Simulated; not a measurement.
# Ge2Zn2Na3, r2SCAN: a self-consistent calculation at fixed positions

Program: an electronic-structure code (development build), plane waves with its own PAW datasets. The cell is a crystal's, with a point defect. It was generated, and needn't be a real material.

## Input

Lengths are in Å, energies in eV and positions fractional. Keys for the starting density, mixing and convergence are left out.

```yaml
crystal:
  lattice:
    - [4.465483, 3.625022, 0.020488]
    - [4.460949, -3.619405, -0.021031]
    - [0.000325, -0.030777, -5.380714]
  atoms:
    - { symbol: Ge, position: [0.768692, 0.242186, 0.761636] }
    - { symbol: Ge, position: [0.234615, 0.764064, 0.270568] }
    - { symbol: Zn, position: [0.510295, 0.497667, 0.976603] }
    - { symbol: Zn, position: [0.50415, 0.515529, 0.515807] }
    - { symbol: Na, position: [0.671411, 0.961747, 0.243976] }
    - { symbol: Na, position: [0.05445, 0.307014, 0.262624] }
    - { symbol: Na, position: [0.977837, 0.696754, 0.722289] }
kpoints:
  mp_grid: { grid: [3, 3, 4], shift: [0.0, 0.0, 0.0] }
magnetization:
  spin_polarized: false
scf:
  occupations: { method: fermi_dirac }
  lower_state_search: "off"
hamiltonian:
  pseudopotentials: { kind: paw }
  xc: r2scan
basis:
  ecutwfc: 500
```

## Result

- Free energy: -19722.7980 eV per cell, -2817.5426 eV per atom (its zero depends on the PAW datasets)
- Energy extrapolated to zero smearing: -19722.7372 eV per cell
- Valence electrons: 79
- k-points at the start of the run: 19
- Spin: not polarised

Electrons near each atom are the smooth valence density's integral over a sphere (radii in Å: Ge 1.40, Zn 1.40, Na 1.40). The spheres may overlap, only waves up to 11 Å⁻¹ are summed, and the values aren't ionic charges.

| Atom | Electrons |
|---|---|
| Ge 1 | 13.05 |
| Ge 2 | 12.97 |
| Zn 3 | 11.44 |
| Zn 4 | 11.45 |
| Na 5 | 8.25 |
| Na 6 | 8.25 |
| Na 7 | 8.26 |

Long-wave Fourier components of the smooth valence density, as its integral over the cell times exp(-iG·r), in electrons:

| h k l | d, Å | Re | Im |
|---|---|---|---|
| 1 0 0 | 5.628 | -6.97 | 6.33 |
| 0 1 0 | 5.621 | -17.2 | 2.82 |
| 0 0 1 | 5.380 | -2.45 | -5.30 |
| 1 1 0 | 4.463 | 29.9 | 4.09 |
| 1 0 -1 | 3.906 | 17.2 | 1.30 |
| 0 1 1 | 3.905 | 11.0 | -13.5 |
| 1 0 1 | 3.872 | -20.9 | 4.42 |
| 0 1 -1 | 3.870 | -9.28 | 5.69 |
| 1 -1 0 | 3.622 | -6.07 | 6.71 |
| 1 1 1 | 3.435 | -5.11 | 8.39 |
| 1 1 -1 | 3.435 | 5.41 | -8.11 |
| 1 -1 -1 | 3.021 | -15.7 | -2.61 |
| 1 -1 1 | 2.989 | 16.9 | 2.37 |
| 2 0 0 | 2.814 | 5.67 | -8.79 |

This state isn't known to be the ground state.
